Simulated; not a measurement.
# SnB2Ru3, PBE: a self-consistent calculation at fixed positions

Program: an electronic-structure code (development build), plane waves with its own PAW datasets. The cell is a known structure type with other elements put in, then strained and with its atoms displaced. It was generated, and needn't be a real material.

## Input

Lengths are in Å, energies in eV and positions fractional. Keys for the starting density, mixing and convergence are left out.

```yaml
crystal:
  lattice:
    - [5.351576, 0.023256, -0.020305]
    - [-2.655648, 4.626573, -0.007769]
    - [-0.011218, -0.011432, 2.928721]
  atoms:
    - { symbol: Sn, position: [0.000579, 0.969626, 0.979781] }
    - { symbol: B, position: [0.323909, 0.661703, 0.020316] }
    - { symbol: B, position: [0.665566, 0.315021, 0.00587] }
    - { symbol: Ru, position: [0.510994, 0.980185, 0.520651] }
    - { symbol: Ru, position: [0.516482, 0.521746, 0.491912] }
    - { symbol: Ru, position: [0.999917, 0.495348, 0.496123] }
kpoints:
  mp_grid: { grid: [4, 4, 6], shift: [0.0, 0.0, 0.0] }
magnetization:
  spin_polarized: false
scf:
  occupations: { method: fermi_dirac }
  lower_state_search: "off"
hamiltonian:
  pseudopotentials: { kind: paw }
  xc: pbe
basis:
  ecutwfc: 420
```

## Result

- Free energy: -23971.1276 eV per cell, -3995.1879 eV per atom (its zero depends on the PAW datasets)
- Energy extrapolated to zero smearing: -23971.0566 eV per cell
- Valence electrons: 68
- k-points at the start of the run: 52
- Spin: not polarised

Electrons near each atom are the smooth valence density's integral over a sphere (radii in Å: Sn 1.40, B 1.15, Ru 1.40). The spheres may overlap, only waves up to 11 Å⁻¹ are summed, and the values aren't ionic charges.

| Atom | Electrons |
|---|---|
| Sn 1 | 12.27 |
| B 2 | 3.54 |
| B 3 | 3.29 |
| Ru 4 | 15.82 |
| Ru 5 | 15.72 |
| Ru 6 | 15.77 |

Long-wave Fourier components of the smooth valence density, as its integral over the cell times exp(-iG·r), in electrons:

| h k l | d, Å | Re | Im |
|---|---|---|---|
| 1 0 0 | 4.653 | -3.98 | 2.09 |
| 0 1 0 | 4.638 | -4.19 | 4.87 |
| 1 -1 0 | 4.618 | -4.38 | 1.28 |
| 0 0 1 | 2.929 | -17.6 | 1.28 |
| 1 1 0 | 2.687 | 0.52 | -1.21 |
| 2 -1 0 | 2.676 | 0.47 | -2.86 |
| 1 -2 0 | 2.667 | 0.87 | -2.25 |
| 1 0 -1 | 2.490 | 13.7 | -1.56 |
| 0 1 -1 | 2.485 | 13.8 | -3.20 |
| 1 -1 -1 | 2.476 | 13.1 | -2.94 |
| 1 -1 1 | 2.470 | 13.2 | -3.49 |
| 0 1 1 | 2.468 | 13.4 | 1.90 |
| 1 0 1 | 2.467 | 13.3 | -1.30 |
| 2 0 0 | 2.326 | 26.9 | -2.56 |

This state isn't known to be the ground state.
